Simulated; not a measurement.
# TiO3Y, PBE +U: a self-consistent calculation at fixed positions

Program: an electronic-structure code (development build), plane waves with its own PAW datasets. The cell is a known structure type with other elements put in, at an estimated volume. It was generated, and needn't be a real material.

## Input

Lengths are in Å, energies in eV and positions fractional. Keys for the starting density, mixing and convergence are left out.

```yaml
crystal:
  lattice:
    - [4.02024616, 0.0, 0.0]
    - [0.0, 4.02024616, 0.0]
    - [0.0, 0.0, 4.02024616]
  atoms:
    - { symbol: Ti, position: [0.0, 0.0, 0.0], spin: 1.0 }
    - { symbol: O, position: [0.5, 0.0, 0.0] }
    - { symbol: O, position: [0.0, 0.5, 0.0] }
    - { symbol: O, position: [0.0, 0.0, 0.5] }
    - { symbol: "Y", position: [0.5, 0.5, 0.5] }
kpoints:
  mp_grid: { grid: [5, 5, 5], shift: [0.5, 0.5, 0.5] }
magnetization:
  spin_polarized: true
scf:
  occupations: { method: fermi_dirac, width: 0.0148 }
hamiltonian:
  pseudopotentials: { kind: paw }
  xc: pbe
  hubbard:
    sites: [{ species: Ti, l: d, u_eff: 4.44 }]
    projectors: all-electron-ortho-atomic
basis:
  ecutwfc: 420
```

## Result

- Free energy: -8054.1440 eV per cell, -1610.8288 eV per atom (its zero depends on the PAW datasets)
- Energy extrapolated to zero smearing: -8054.1434 eV per cell
- Valence electrons: 41
- k-points at the start of the run: 63 (the crystal's symmetry wasn't imposed)
- Spin: collinear
- Total spin moment of the cell: about 1.0 μB

Electrons near each atom are the smooth valence density's integral over a sphere (radii in Å: Ti 1.40, O 0.95, Y 1.40). The spheres may overlap, only waves up to 11 Å⁻¹ are summed, and the values aren't ionic charges. The spin moments are the program's own, from other spheres that don't overlap.

| Atom | Electrons | Spin moment, μB |
|---|---|---|
| Ti 1 | 11.70 | 0.67 |
| O 2 | 5.70 | -0.01 |
| O 3 | 5.70 | 0.00 |
| O 4 | 5.70 | -0.01 |
| Y 5 | 8.51 | 0.04 |

Eigenvalues of the Hubbard occupation matrices (spin up; spin down):

- Ti 1 3d: 0.10 0.11 0.22 0.23 0.94; 0.08 0.09 0.10 0.21 0.21

Long-wave Fourier components of the smooth valence density, as the integral over the cell of the density times exp(-iG·r), in electrons:

| h k l | d, Å | Re | Im |
|---|---|---|---|
| 0 0 1 | 4.020 | 7.22 | 0.00 |
| 0 1 0 | 4.020 | 7.15 | 0.00 |
| 1 0 0 | 4.020 | 7.22 | 0.00 |
| 0 1 1 | 2.843 | 7.38 | 0.00 |
| 0 1 -1 | 2.843 | 7.38 | 0.00 |
| 1 0 1 | 2.843 | 7.28 | 0.00 |
| 1 0 -1 | 2.843 | 7.51 | 0.00 |
| 1 1 0 | 2.843 | 7.38 | 0.00 |
| 1 -1 0 | 2.843 | 7.38 | 0.00 |
| 1 1 1 | 2.321 | -8.96 | 0.00 |
| 1 1 -1 | 2.321 | -8.85 | 0.00 |
| 1 -1 1 | 2.321 | -8.96 | 0.00 |
| 1 -1 -1 | 2.321 | -8.85 | 0.00 |
| 0 0 2 | 2.010 | 16.9 | 0.00 |

This state isn't known to be the ground state.
